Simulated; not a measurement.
# V2Be2N2, r2SCAN: a self-consistent calculation at fixed positions

Program: an electronic-structure code (development build), plane waves with its own PAW datasets. The cell is a known structure type with other elements put in, at an estimated volume. It was generated, and needn't be a real material.

## Input

Lengths are in Å, energies in eV and positions fractional. Keys for the starting density, mixing and convergence are left out.

```yaml
crystal:
  lattice:
    - [2.769598, 0.0, 0.0]
    - [0.0, 2.769598, 0.0]
    - [0.0, 0.0, 7.011639]
  atoms:
    - { symbol: V, position: [0.0, 0.5, 0.9] }
    - { symbol: V, position: [0.5, 0.0, 0.1] }
    - { symbol: Be, position: [0.0, 0.5, 0.335] }
    - { symbol: Be, position: [0.5, 0.0, 0.665] }
    - { symbol: "N", position: [0.0, 0.5, 0.617] }
    - { symbol: "N", position: [0.5, 0.0, 0.383] }
kpoints:
  mp_grid: { grid: [6, 6, 3], shift: [0.5, 0.5, 0.0] }
magnetization:
  spin_polarized: false
scf:
  occupations: { method: fermi_dirac, width: 0.013 }
  lower_state_search: "off"
hamiltonian:
  pseudopotentials: { kind: paw }
  xc: r2scan
basis:
  ecutwfc: 500
```

## Result

- Free energy: -6790.6157 eV per cell, -1131.7693 eV per atom (its zero depends on the PAW datasets)
- Energy extrapolated to zero smearing: -6790.6145 eV per cell
- Valence electrons: 40
- k-points at the start of the run: 12
- Spin: not polarised

Electrons near each atom are the smooth valence density's integral over a sphere (radii in Å: V 1.40, Be 1.31, N 1.02). The spheres may overlap, only waves up to 11 Å⁻¹ are summed, and the values aren't ionic charges.

| Atom | Electrons |
|---|---|
| V 1 | 12.98 |
| V 2 | 12.98 |
| Be 3 | 2.44 |
| Be 4 | 2.44 |
| N 5 | 4.87 |
| N 6 | 4.87 |

Long-wave Fourier components of the smooth valence density, as its integral over the cell times exp(-iG·r), in electrons:

| h k l | d, Å | Re | Im |
|---|---|---|---|
| 0 0 1 | 7.012 | 10.6 | 0.00 |
| 0 0 2 | 3.506 | 5.88 | 0.00 |
| 0 1 1 | 2.576 | 0.00 | -12.1 |
| 0 1 -1 | 2.576 | 0.00 | 12.1 |
| 1 0 1 | 2.576 | 0.00 | 12.1 |
| 1 0 -1 | 2.576 | 0.00 | -12.1 |
| 0 0 3 | 2.337 | -0.49 | 0.00 |
| 0 1 2 | 2.173 | 0.00 | -7.29 |
| 0 1 -2 | 2.173 | 0.00 | 7.29 |
| 1 0 2 | 2.173 | 0.00 | 7.29 |
| 1 0 -2 | 2.173 | 0.00 | -7.29 |
| 1 1 0 | 1.958 | -15.1 | 0.00 |
| 1 -1 0 | 1.958 | -15.1 | 0.00 |
| 1 1 1 | 1.886 | -5.78 | 0.00 |

This state isn't known to be the ground state.
